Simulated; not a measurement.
# O2CH2, HSE06: a self-consistent calculation at fixed positions

Program: an electronic-structure code (development build), plane waves with its own PAW datasets. The system is an isolated atom, molecule or cluster in a periodic box.

## Input

Lengths are in Å, energies in eV and positions fractional. Keys for the starting density, mixing and convergence are left out.

```yaml
crystal:
  lattice:
    - [10.118185, 0.0, 0.0]
    - [0.0, 11.600211, 0.0]
    - [0.0, 0.0, 10.886193]
  atoms:
    - { symbol: O, position: [0.540362719, 0.440875954, 0.58790445] }
    - { symbol: C, position: [0.519077987, 0.449225302, 0.474620765] }
    - { symbol: O, position: [0.443375161, 0.543301866, 0.432324186] }
    - { symbol: H, position: [0.556624839, 0.386730194, 0.41209555] }
    - { symbol: H, position: [0.484142425, 0.613269806, 0.46601265] }
kpoints:
  mp_grid: { grid: [1, 1, 1], shift: [0, 0, 0] }
magnetization:
  spin_polarized: false
scf:
  occupations: { method: fixed }
hamiltonian:
  pseudopotentials: { kind: paw }
  xc: hse06
basis:
  ecutwfc: 420
```

## Result

- Free energy: -1415.4736 eV per cell, -283.0947 eV per atom (its zero depends on the PAW datasets)
- Valence electrons: 18
- k-points at the start of the run: 1
- Spin: not polarised

Electrons near each atom are the smooth valence density's integral over a sphere (radii in Å: O 0.95, C 1.06, H 0.66). The spheres may overlap, only waves up to 11 Å⁻¹ are summed, and the values aren't ionic charges.

| Atom | Electrons |
|---|---|
| O 1 | 5.88 |
| C 2 | 5.08 |
| O 3 | 5.96 |
| H 4 | 0.90 |
| H 5 | 1.00 |

Long-wave Fourier components of the smooth valence density, as its integral over the cell times exp(-iG·r), in electrons:

| h k l | d, Å | Re | Im |
|---|---|---|---|
| 0 1 0 | 11.600 | -16.3 | -1.82 |
| 0 0 1 | 10.886 | -15.7 | -0.46 |
| 1 0 0 | 10.118 | -16.7 | 0.04 |
| 0 1 1 | 7.938 | 15.7 | 1.91 |
| 0 1 -1 | 7.938 | 12.8 | 1.08 |
| 1 1 0 | 7.625 | 16.6 | 1.80 |
| 1 -1 0 | 7.625 | 13.6 | -1.66 |
| 1 0 1 | 7.411 | 13.1 | 0.40 |
| 1 0 -1 | 7.411 | 16.0 | -0.31 |
| 1 1 1 | 6.245 | -14.5 | -1.94 |
| 1 1 -1 | 6.245 | -14.5 | -1.18 |
| 1 -1 1 | 6.245 | -9.16 | 1.05 |
| 1 -1 -1 | 6.245 | -14.7 | 1.55 |
| 0 2 0 | 5.800 | 11.9 | 2.92 |

This state isn't known to be the ground state.
